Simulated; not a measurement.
# CaCuN2, RPBE +U: a self-consistent calculation at fixed positions

Program: an electronic-structure code (development build), plane waves with its own PAW datasets. The cell is a known structure type with other elements put in, at an estimated volume. It was generated, and needn't be a real material.

## Input

Lengths are in Å, energies in eV and positions fractional. Keys for the starting density, mixing and convergence are left out.

```yaml
crystal:
  lattice:
    - [3.97167415, 0.0, 0.0]
    - [0.0, 3.97167415, 0.0]
    - [0.0, 0.0, 3.27252958]
  atoms:
    - { symbol: Ca, position: [0.5, 0.5, 0.5] }
    - { symbol: Cu, position: [0.0, 0.0, 0.0] }
    - { symbol: "N", position: [0.0, 0.5, 0.0] }
    - { symbol: "N", position: [0.5, 0.0, 0.0] }
kpoints:
  mp_grid: { grid: [5, 5, 6], shift: [0.0, 0.0, 0.0] }
magnetization:
  spin_polarized: false
scf:
  occupations: { method: fermi_dirac }
  lower_state_search: "off"
hamiltonian:
  pseudopotentials: { kind: paw }
  xc: rpbe
  hubbard:
    projectors: all-electron-ortho-atomic
    sites: [{ species: Cu, l: d, u_eff: 1.8 }]
basis:
  ecutwfc: 420
```

## Result

- Free energy: -9220.9084 eV per cell, -2305.2271 eV per atom (its zero depends on the PAW datasets)
- Energy extrapolated to zero smearing: -9220.8368 eV per cell
- Valence electrons: 39
- k-points at the start of the run: 24
- Spin: not polarised

Electrons near each atom are the smooth valence density's integral over a sphere (radii in Å: Ca 1.40, Cu 1.40, N 1.02). The spheres may overlap, only waves up to 11 Å⁻¹ are summed, and the values aren't ionic charges.

| Atom | Electrons |
|---|---|
| Ca 1 | 8.57 |
| Cu 2 | 19.01 |
| N 3 | 4.64 |
| N 4 | 4.64 |

Eigenvalues of the Hubbard occupation matrices (for one spin):

- Cu 2 3d: 0.79 0.97 0.98 0.98 0.99

Long-wave Fourier components of the smooth valence density, as its integral over the cell times exp(-iG·r), in electrons:

| h k l | d, Å | Re | Im |
|---|---|---|---|
| 0 1 0 | 3.972 | 9.08 | 0.00 |
| 1 0 0 | 3.972 | 9.08 | 0.00 |
| 0 0 1 | 3.272 | 16.2 | 0.00 |
| 1 1 0 | 2.808 | 12.9 | 0.00 |
| 1 -1 0 | 2.808 | 12.9 | 0.00 |
| 0 1 1 | 2.526 | 18.1 | 0.00 |
| 0 1 -1 | 2.526 | 18.1 | 0.00 |
| 1 0 1 | 2.526 | 18.1 | 0.00 |
| 1 0 -1 | 2.526 | 18.1 | 0.00 |
| 1 1 1 | 2.131 | 3.54 | 0.00 |
| 1 1 -1 | 2.131 | 3.54 | 0.00 |
| 1 -1 1 | 2.131 | 3.54 | 0.00 |
| 1 -1 -1 | 2.131 | 3.54 | 0.00 |
| 0 2 0 | 1.986 | 18.8 | 0.00 |

This state isn't known to be the ground state.
